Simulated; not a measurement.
# S4CdZn2, PBE with spin-orbit coupling: a self-consistent calculation at fixed positions

Program: an electronic-structure code (development build), plane waves with its own PAW datasets. The cell is a known structure type with other elements put in, then strained and with its atoms displaced. It was generated, and needn't be a real material.

## Input

Lengths are in Å, energies in eV and positions fractional. Keys for the starting density, mixing and convergence are left out.

```yaml
crystal:
  lattice:
    - [0.019126, 5.750522, -0.01806]
    - [5.777376, 0.019126, -0.00294]
    - [2.900978, 2.901573, -5.338584]
  atoms:
    - { symbol: S, position: [0.370311, 0.381193, 0.742691] }
    - { symbol: S, position: [0.62461, 0.115272, 0.254316] }
    - { symbol: S, position: [0.887554, 0.883841, 0.739731] }
    - { symbol: S, position: [0.122173, 0.6316, 0.262423] }
    - { symbol: Cd, position: [0.5095, 0.501557, 0.999121] }
    - { symbol: Zn, position: [0.748795, 0.246858, 0.503978] }
    - { symbol: Zn, position: [0.997037, 0.000544, 0.006768] }
kpoints:
  mp_grid: { grid: [4, 4, 4], shift: [0.5, 0.5, 0.5] }
magnetization:
  noncollinear: true
  spin_orbit: true
scf:
  occupations: { method: fermi_dirac }
hamiltonian:
  pseudopotentials: { kind: paw_fr }
  xc: pbe
basis:
  ecutwfc: 420
```

## Result

- Free energy: -18505.4221 eV per cell, -2643.6317 eV per atom (its zero depends on the PAW datasets)
- Energy extrapolated to zero smearing: -18505.3085 eV per cell
- Valence electrons: 68
- k-points at the start of the run: 32
- Spin: spinor wavefunctions, with every site's spin moment under 0.01 μB

Electrons near each atom are the smooth valence density's integral over a sphere (radii in Å: S 1.32, Cd 1.40, Zn 1.40). The spheres may overlap, only waves up to 11 Å⁻¹ are summed, and the values aren't ionic charges.

| Atom | Electrons |
|---|---|
| S 1 | 5.18 |
| S 2 | 5.22 |
| S 3 | 5.20 |
| S 4 | 5.17 |
| Cd 5 | 18.80 |
| Zn 6 | 11.17 |
| Zn 7 | 11.18 |

Long-wave Fourier components of the smooth valence density, as its integral over the cell times exp(-iG·r), in electrons:

| h k l | d, Å | Re | Im |
|---|---|---|---|
| 0 0 1 | 5.328 | 16.2 | -0.09 |
| 0 1 1 | 5.081 | -6.23 | 9.33 |
| 0 1 0 | 5.077 | -6.15 | -9.84 |
| 1 0 1 | 5.074 | -6.72 | -9.15 |
| 1 0 0 | 5.047 | -6.39 | 11.1 |
| 1 1 1 | 4.089 | 15.7 | -1.42 |
| 1 -1 0 | 4.062 | 15.6 | -0.28 |
| 1 1 2 | 3.252 | 31.3 | -13.4 |
| 1 -1 1 | 3.236 | 31.3 | 10.6 |
| 1 1 0 | 3.236 | 31.8 | 11.1 |
| 1 -1 -1 | 3.225 | 31.5 | -11.8 |
| 1 0 2 | 3.030 | -4.71 | 8.72 |
| 0 1 2 | 3.027 | -5.77 | -9.51 |
| 0 1 -1 | 3.025 | -5.64 | 8.93 |

This state isn't known to be the ground state.
